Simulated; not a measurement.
# CoSn2, PBE: a self-consistent calculation at fixed positions

Program: an electronic-structure code (development build), plane waves with its own PAW datasets. The cell is a known structure type with other elements put in, then strained and with its atoms displaced. It was generated, and needn't be a real material.

## Input

Lengths are in Å, energies in eV and positions fractional. Keys for the starting density, mixing and convergence are left out.

```yaml
crystal:
  lattice:
    - [-0.000189, 2.98018, 3.153618]
    - [2.957132, -0.003438, 3.156867]
    - [2.911837, 2.938134, 0.041858]
  atoms:
    - { symbol: Co, position: [0.993513, 0.004304, 0.962357] }
    - { symbol: Sn, position: [0.196796, 0.256708, 0.253591] }
    - { symbol: Sn, position: [0.693758, 0.68765, 0.694605] }
kpoints:
  mp_grid: { grid: [5, 5, 5], shift: [0.0, 0.0, 0.0] }
magnetization:
  spin_polarized: false
scf:
  occupations: { method: tetrahedron }
  lower_state_search: "off"
hamiltonian:
  pseudopotentials: { kind: paw }
  xc: pbe
basis:
  ecutwfc: 420
```

## Result

- Free energy: -17173.5199 eV per cell, -5724.5066 eV per atom (its zero depends on the PAW datasets)
- Valence electrons: 45
- k-points at the start of the run: 63
- Spin: not polarised

Electrons near each atom are the smooth valence density's integral over a sphere (radii in Å: Co 1.39, Sn 1.40). The spheres may overlap, only waves up to 11 Å⁻¹ are summed, and the values aren't ionic charges.

| Atom | Electrons |
|---|---|
| Co 1 | 17.19 |
| Sn 2 | 12.59 |
| Sn 3 | 12.61 |

Long-wave Fourier components of the smooth valence density, as its integral over the cell times exp(-iG·r), in electrons:

| h k l | d, Å | Re | Im |
|---|---|---|---|
| 0 1 0 | 3.492 | 9.75 | -1.09 |
| 1 0 0 | 3.487 | 13.5 | 0.46 |
| 1 1 1 | 3.483 | 18.9 | 7.96 |
| 0 0 1 | 3.421 | 9.85 | 2.64 |
| 1 1 0 | 3.134 | -1.34 | -8.02 |
| 1 0 1 | 2.960 | -1.72 | -4.24 |
| 0 1 1 | 2.934 | -1.62 | -2.27 |
| 2 1 1 | 2.166 | 15.3 | 12.0 |
| 1 2 1 | 2.158 | 16.0 | 9.28 |
| 0 1 -1 | 2.138 | 21.0 | -2.50 |
| 1 0 -1 | 2.126 | 20.7 | 0.03 |
| 1 -1 0 | 2.100 | 20.5 | 2.50 |
| 1 1 2 | 2.068 | 14.6 | 11.4 |
| 2 2 1 | 1.880 | 6.62 | -3.07 |

This state isn't known to be the ground state.
